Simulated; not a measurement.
# Fe2O2Cl2, HSE06: a self-consistent calculation at fixed positions

Program: an electronic-structure code (development build), plane waves with its own PAW datasets. The cell matches entry 1010309 of the Crystallography Open Database, at 1.000 times its volume per atom.

## Input

Lengths are in Å, energies in eV and positions fractional. Keys for the starting density, mixing and convergence are left out.

```yaml
crystal:
  lattice:
    - [3.749637, 0.0, 0.0]
    - [0.0, 7.94923, 0.0]
    - [0.0, 0.0, 3.29968]
  atoms:
    - { symbol: Fe, position: [0.0, 0.097, 0.5], spin: 4.0 }
    - { symbol: Fe, position: [0.5, 0.903, 0.0], spin: 4.0 }
    - { symbol: O, position: [0.0, 0.917, 0.0] }
    - { symbol: O, position: [0.5, 0.083, 0.5] }
    - { symbol: Cl, position: [0.0, 0.305, 0.0] }
    - { symbol: Cl, position: [0.5, 0.695, 0.5] }
kpoints:
  mp_grid: { grid: [5, 3, 6], shift: [0, 0, 0] }
magnetization:
  spin_polarized: true
scf:
  occupations: { method: fermi_dirac }
hamiltonian:
  pseudopotentials: { kind: paw }
  xc: hse06
basis:
  ecutwfc: 420
```

## Result

- Free energy: -12255.4489 eV per cell, -2042.5748 eV per atom (its zero depends on the PAW datasets)
- Energy extrapolated to zero smearing: -12255.4489 eV per cell
- Valence electrons: 58
- k-points at the start of the run: 24
- Spin: collinear
- Total spin moment of the cell: about 10.0 μB

Electrons near each atom are the smooth valence density's integral over a sphere (radii in Å: Fe 1.40, O 0.95, Cl 1.28). The spheres may overlap, only waves up to 11 Å⁻¹ are summed, and the values aren't ionic charges. The spin moments are the program's own, from other spheres that don't overlap.

| Atom | Electrons | Spin moment, μB |
|---|---|---|
| Fe 1 | 15.84 | 3.87 |
| Fe 2 | 15.84 | 3.87 |
| O 3 | 5.80 | 0.42 |
| O 4 | 5.80 | 0.42 |
| Cl 5 | 6.29 | 0.23 |
| Cl 6 | 6.29 | 0.23 |

Long-wave Fourier components of the smooth valence density, as its integral over the cell times exp(-iG·r), in electrons:

| h k l | d, Å | Re | Im |
|---|---|---|---|
| 0 1 0 | 7.949 | 30.1 | 0.00 |
| 0 2 0 | 3.975 | 6.47 | 0.00 |
| 1 1 0 | 3.391 | 0.00 | -16.4 |
| 1 -1 0 | 3.391 | 0.00 | 16.4 |
| 0 1 1 | 3.048 | 0.00 | 10.5 |
| 0 1 -1 | 3.048 | 0.00 | 10.5 |
| 1 2 0 | 2.728 | 0.00 | -8.82 |
| 1 -2 0 | 2.728 | 0.00 | 8.82 |
| 0 3 0 | 2.650 | -0.36 | 0.00 |
| 0 2 1 | 2.539 | 0.00 | 29.1 |
| 0 2 -1 | 2.539 | 0.00 | 29.1 |
| 1 0 1 | 2.477 | -6.95 | 0.00 |
| 1 0 -1 | 2.477 | -6.95 | 0.00 |
| 1 1 1 | 2.365 | -10.7 | 0.00 |

This state isn't known to be the ground state. A hybrid can settle in a wrong state on a partly filled d or f shell, so these values are doubtful.
